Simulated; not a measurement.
# O4Ag2Ga2, PBEsol: a self-consistent calculation at fixed positions

Program: an electronic-structure code (development build), plane waves with its own PAW datasets. The cell is strained, with displaced atoms. It was generated, and needn't be a real material.

## Input

Lengths are in Å, energies in eV and positions fractional. Keys for the starting density, mixing and convergence are left out.

```yaml
crystal:
  lattice:
    - [3.067084, -0.019253, -0.031515]
    - [-1.550216, 2.655946, -0.00139]
    - [-0.128626, -0.080814, 12.722875]
  atoms:
    - { symbol: O, position: [0.337071, 0.665201, 0.0794] }
    - { symbol: O, position: [0.665293, 0.356665, 0.579422] }
    - { symbol: O, position: [0.314003, 0.665378, 0.41362] }
    - { symbol: O, position: [0.653464, 0.30975, 0.917228] }
    - { symbol: Ag, position: [0.339143, 0.678563, 0.255783] }
    - { symbol: Ag, position: [0.675806, 0.323563, 0.753022] }
    - { symbol: Ga, position: [0.994884, 0.009228, 0.992477] }
    - { symbol: Ga, position: [0.019148, 0.043573, 0.494115] }
kpoints:
  mp_grid: { grid: [7, 7, 2], shift: [0.0, 0.0, 0.0] }
magnetization:
  spin_polarized: false
scf:
  occupations: { method: gaussian, width: 0.0715 }
  lower_state_search: "off"
hamiltonian:
  pseudopotentials: { kind: paw }
  xc: pbesol
basis:
  ecutwfc: 420
```

## Result

- Free energy: -24773.7799 eV per cell, -3096.7225 eV per atom (its zero depends on the PAW datasets)
- Energy extrapolated to zero smearing: -24773.7799 eV per cell
- Valence electrons: 88
- k-points at the start of the run: 50
- Spin: not polarised

Electrons near each atom are the smooth valence density's integral over a sphere (radii in Å: O 0.95, Ag 1.40, Ga 1.40). The spheres may overlap, only waves up to 11 Å⁻¹ are summed, and the values aren't ionic charges.

| Atom | Electrons |
|---|---|
| O 1 | 5.63 |
| O 2 | 5.63 |
| O 3 | 5.70 |
| O 4 | 5.69 |
| Ag 5 | 18.08 |
| Ag 6 | 18.03 |
| Ga 7 | 12.62 |
| Ga 8 | 12.56 |

Long-wave Fourier components of the smooth valence density, as the integral over the cell of the density times exp(-iG·r), in electrons:

| h k l | d, Å | Re | Im |
|---|---|---|---|
| 0 0 1 | 12.720 | -0.25 | 0.01 |
| 0 0 2 | 6.360 | 0.67 | 4.15 |
| 0 0 3 | 4.240 | 1.11 | 0.25 |
| 0 0 4 | 3.180 | 35.7 | -0.45 |
| 1 -1 0 | 2.668 | -4.35 | 2.24 |
| 0 1 0 | 2.646 | -1.70 | -2.65 |
| 1 0 0 | 2.639 | -2.51 | -0.57 |
| 1 -1 -1 | 2.617 | -25.5 | 0.01 |
| 1 -1 1 | 2.605 | 25.1 | -0.65 |
| 0 1 -1 | 2.597 | -25.5 | 0.72 |
| 1 0 -1 | 2.596 | 25.8 | 1.10 |
| 0 1 1 | 2.584 | 27.9 | 0.85 |
| 1 0 1 | 2.571 | -26.6 | 2.46 |
| 0 0 5 | 2.544 | -0.85 | 0.93 |

This state isn't known to be the ground state.
